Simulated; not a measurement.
# Bi4O10Ge2, PBEsol: a self-consistent calculation at fixed positions

Program: an electronic-structure code (development build), plane waves with its own PAW datasets. The cell matches entry 1526265 of the Crystallography Open Database, at 1.013 times its volume per atom.

## Input

Lengths are in Å, energies in eV and positions fractional. Keys for the starting density, mixing and convergence are left out.

```yaml
crystal:
  lattice:
    - [0.0, 5.516195, 0.0]
    - [7.866578, -2.758097, 0.0]
    - [0.0, 0.0, -5.398701]
  atoms:
    - { symbol: Bi, position: [0.38585, 0.33554, 0.75] }
    - { symbol: Bi, position: [0.61415, 0.66446, 0.25] }
    - { symbol: Bi, position: [0.05031, 0.66446, 0.75] }
    - { symbol: Bi, position: [0.94969, 0.33554, 0.25] }
    - { symbol: O, position: [0.579, 0.0, 0.471] }
    - { symbol: O, position: [0.421, 0.0, 0.971] }
    - { symbol: O, position: [0.2638, 0.1916, 0.334] }
    - { symbol: O, position: [0.7362, 0.8084, 0.834] }
    - { symbol: O, position: [0.0722, 0.8084, 0.334] }
    - { symbol: O, position: [0.9278, 0.1916, 0.834] }
    - { symbol: Ge, position: [0.6862, 0.0, 0.7874] }
    - { symbol: Ge, position: [0.3138, 0.0, 0.2874] }
    - { symbol: O, position: [0.735, 0.506, 0.525] }
    - { symbol: O, position: [0.265, 0.494, 0.025] }
    - { symbol: O, position: [0.229, 0.494, 0.525] }
    - { symbol: O, position: [0.771, 0.506, 0.025] }
kpoints:
  mp_grid: { grid: [4, 3, 4], shift: [0.5, 0.5, 0.5] }
magnetization:
  spin_polarized: false
scf:
  occupations: { method: fermi_dirac, width: 0.0491 }
  lower_state_search: "off"
hamiltonian:
  pseudopotentials: { kind: paw }
  xc: pbesol
basis:
  ecutwfc: 420
```

## Result

- Free energy: -63081.3380 eV per cell, -3942.5836 eV per atom (its zero depends on the PAW datasets)
- Energy extrapolated to zero smearing: -63081.3380 eV per cell
- Valence electrons: 148
- k-points at the start of the run: 12
- Spin: not polarised

Electrons near each atom are the smooth valence density's integral over a sphere (radii in Å: Bi 1.40, O 0.95, Ge 1.40). The spheres may overlap, only waves up to 11 Å⁻¹ are summed, and the values aren't ionic charges.

| Atom | Electrons |
|---|---|
| Bi 1 | 12.69 |
| Bi 2 | 12.69 |
| Bi 3 | 12.69 |
| Bi 4 | 12.69 |
| O 5 | 5.78 |
| O 6 | 5.78 |
| O 7 | 5.70 |
| O 8 | 5.70 |
| O 9 | 5.70 |
| O 10 | 5.70 |
| Ge 11 | 14.98 |
| Ge 12 | 14.98 |
| O 13 | 5.67 |
| O 14 | 5.67 |
| O 15 | 5.67 |
| O 16 | 5.67 |

Long-wave Fourier components of the smooth valence density, as its integral over the cell times exp(-iG·r), in electrons:

| h k l | d, Å | Re | Im |
|---|---|---|---|
| 0 1 0 | 7.867 | -4.61 | 0.00 |
| 1 0 0 | 5.205 | -4.97 | 0.00 |
| 1 -1 0 | 5.205 | -4.97 | 0.00 |
| 0 2 0 | 3.933 | 17.9 | 0.00 |
| 1 1 0 | 3.801 | -28.1 | 0.00 |
| 1 -2 0 | 3.801 | -28.1 | 0.00 |
| 1 -1 1 | 3.747 | -12.1 | 7.01 |
| 1 -1 -1 | 3.747 | 12.1 | 7.01 |
| 1 0 1 | 3.747 | -12.1 | 7.01 |
| 1 0 -1 | 3.747 | 12.1 | 7.01 |
| 1 1 1 | 3.108 | -45.0 | -1.84 |
| 1 1 -1 | 3.108 | 45.0 | -1.84 |
| 1 -2 1 | 3.108 | -45.0 | -1.84 |
| 1 -2 -1 | 3.108 | 45.0 | -1.84 |

This state isn't known to be the ground state.
